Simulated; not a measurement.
# K4F4, ωPBEh: a self-consistent calculation at fixed positions

Program: an electronic-structure code (development build), plane waves with its own PAW datasets. The cell is strained, with displaced atoms. It was generated, and needn't be a real material.

## Input

Lengths are in Å, energies in eV and positions fractional. Keys for the starting density, mixing and convergence are left out.

```yaml
crystal:
  lattice:
    - [-5.402184, -0.03479, 0.059788]
    - [-0.059788, -0.027011, 5.341737]
    - [-2.696196, 5.398227, 2.673752]
  atoms:
    - { symbol: K, position: [0.966657, 0.974376, 0.031953] }
    - { symbol: K, position: [0.494023, 0.505874, 0.959614] }
    - { symbol: K, position: [0.244552, 0.728991, 0.53261] }
    - { symbol: K, position: [0.737934, 0.247612, 0.497649] }
    - { symbol: F, position: [0.231587, 0.255716, 0.476213] }
    - { symbol: F, position: [0.763329, 0.769396, 0.4854] }
    - { symbol: F, position: [0.004133, 0.494743, 0.978962] }
    - { symbol: F, position: [0.525983, 0.02347, 0.973504] }
kpoints:
  mp_grid: { grid: [2, 2, 2], shift: [0, 0, 0] }
magnetization:
  spin_polarized: false
scf:
  occupations: { method: fermi_dirac, width: 0.0276 }
hamiltonian:
  pseudopotentials: { kind: paw }
  xc: wpbeh
basis:
  ecutwfc: 420
```

## Result

The hybrid ran on the mesh above. Its free energy and density were then corrected to a 4×4×4 mesh, by adding the change that a PBE run showed between the two meshes.

- Free energy: -9402.5021 eV per cell, -1175.3128 eV per atom (its zero depends on the PAW datasets)
- Valence electrons: 64
- k-points at the start of the run: 8
- Spin: not polarised

Electrons near each atom are the smooth valence density's integral over a sphere (radii in Å: K 1.40, F 0.96). The spheres may overlap, only waves up to 11 Å⁻¹ are summed, and the values aren't ionic charges.

| Atom | Electrons |
|---|---|
| K 1 | 7.87 |
| K 2 | 7.87 |
| K 3 | 7.87 |
| K 4 | 7.86 |
| F 5 | 6.71 |
| F 6 | 6.74 |
| F 7 | 6.73 |
| F 8 | 6.72 |

Long-wave Fourier components of the smooth valence density, as its integral over the cell times exp(-iG·r), in electrons:

| h k l | d, Å | Re | Im |
|---|---|---|---|
| 0 0 1 | 5.429 | -0.27 | 2.11 |
| 1 0 0 | 4.860 | 0.98 | 2.07 |
| 1 0 1 | 4.811 | 0.32 | -1.51 |
| 0 1 0 | 4.811 | -0.37 | 0.02 |
| 0 1 1 | 4.774 | -1.41 | -2.71 |
| 1 1 1 | 3.840 | -0.32 | 2.91 |
| 1 -1 0 | 3.756 | -0.05 | 2.61 |
| 1 1 0 | 3.159 | -1.90 | 5.72 |
| 1 1 2 | 3.112 | -2.18 | -1.90 |
| 1 -1 -1 | 3.092 | -2.04 | 3.56 |
| 1 -1 1 | 3.086 | -2.19 | -3.96 |
| 1 0 -1 | 3.024 | -1.73 | 4.02 |
| 0 1 -1 | 3.010 | 1.17 | 2.41 |
| 1 0 2 | 2.989 | -0.15 | -2.45 |

This state isn't known to be the ground state.
